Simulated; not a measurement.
# Cs2Fe4S6, r2SCAN: a self-consistent calculation at fixed positions

Program: an electronic-structure code (development build), plane waves with its own PAW datasets. The cell is strained, with displaced atoms. It was generated, and needn't be a real material.

## Input

Lengths are in Å, energies in eV and positions fractional. Keys for the starting density, mixing and convergence are left out.

```yaml
crystal:
  lattice:
    - [4.73602, 5.87665, -0.012506]
    - [4.717676, -5.861574, 0.008457]
    - [0.002332, 0.009922, -5.452275]
  atoms:
    - { symbol: Cs, position: [0.653889, 0.313944, 0.756011] }
    - { symbol: Cs, position: [0.324005, 0.663274, 0.236602] }
    - { symbol: Fe, position: [0.847101, 0.85604, 0.996704] }
    - { symbol: Fe, position: [0.150379, 0.150161, 0.493876] }
    - { symbol: Fe, position: [0.133389, 0.141665, 0.984917] }
    - { symbol: Fe, position: [0.86442, 0.867129, 0.490829] }
    - { symbol: S, position: [0.107263, 0.869421, 0.721277] }
    - { symbol: S, position: [0.881395, 0.126915, 0.25783] }
    - { symbol: S, position: [0.613024, 0.84432, 0.768186] }
    - { symbol: S, position: [0.379926, 0.165491, 0.24118] }
    - { symbol: S, position: [0.843698, 0.6156, 0.243868] }
    - { symbol: S, position: [0.166509, 0.378636, 0.729474] }
kpoints:
  mp_grid: { grid: [3, 3, 4], shift: [0.0, 0.5, 0.0] }
magnetization:
  spin_polarized: false
scf:
  occupations: { method: gaussian, width: 0.2082 }
  lower_state_search: "off"
hamiltonian:
  pseudopotentials: { kind: paw }
  xc: r2scan
basis:
  ecutwfc: 500
```

## Result

- Free energy: -34755.3054 eV per cell, -2896.2755 eV per atom (its zero depends on the PAW datasets)
- Energy extrapolated to zero smearing: -34755.2118 eV per cell
- Valence electrons: 118
- k-points at the start of the run: 19
- Spin: not polarised

Electrons near each atom are the smooth valence density's integral over a sphere (radii in Å: Cs 1.40, Fe 1.40, S 1.32). The spheres may overlap, only waves up to 11 Å⁻¹ are summed, and the values aren't ionic charges.

| Atom | Electrons |
|---|---|
| Cs 1 | 6.69 |
| Cs 2 | 6.69 |
| Fe 3 | 15.83 |
| Fe 4 | 15.99 |
| Fe 5 | 15.72 |
| Fe 6 | 15.83 |
| S 7 | 5.34 |
| S 8 | 5.33 |
| S 9 | 5.32 |
| S 10 | 5.33 |
| S 11 | 5.28 |
| S 12 | 5.40 |

Long-wave Fourier components of the smooth valence density, as the integral over the cell of the density times exp(-iG·r), in electrons:

| h k l | d, Å | Re | Im |
|---|---|---|---|
| 1 0 0 | 7.374 | 35.5 | -0.29 |
| 0 1 0 | 7.351 | 36.0 | -1.58 |
| 1 -1 0 | 5.869 | 54.8 | 1.79 |
| 0 0 1 | 5.452 | 0.04 | 0.14 |
| 1 1 0 | 4.727 | -9.43 | 2.30 |
| 1 0 1 | 4.390 | -3.06 | 2.06 |
| 0 1 -1 | 4.383 | -3.34 | 0.52 |
| 1 0 -1 | 4.378 | -0.53 | 3.32 |
| 0 1 1 | 4.376 | 2.41 | 2.60 |
| 1 -1 1 | 4.002 | -0.11 | 1.87 |
| 1 -1 -1 | 3.987 | -0.74 | 1.11 |
| 2 0 0 | 3.687 | -16.6 | -0.45 |
| 0 2 0 | 3.676 | -18.4 | -0.04 |
| 2 -1 0 | 3.619 | 35.8 | 0.56 |

This state isn't known to be the ground state. Spin polarisation was switched off, and a magnetic state may lie much lower.
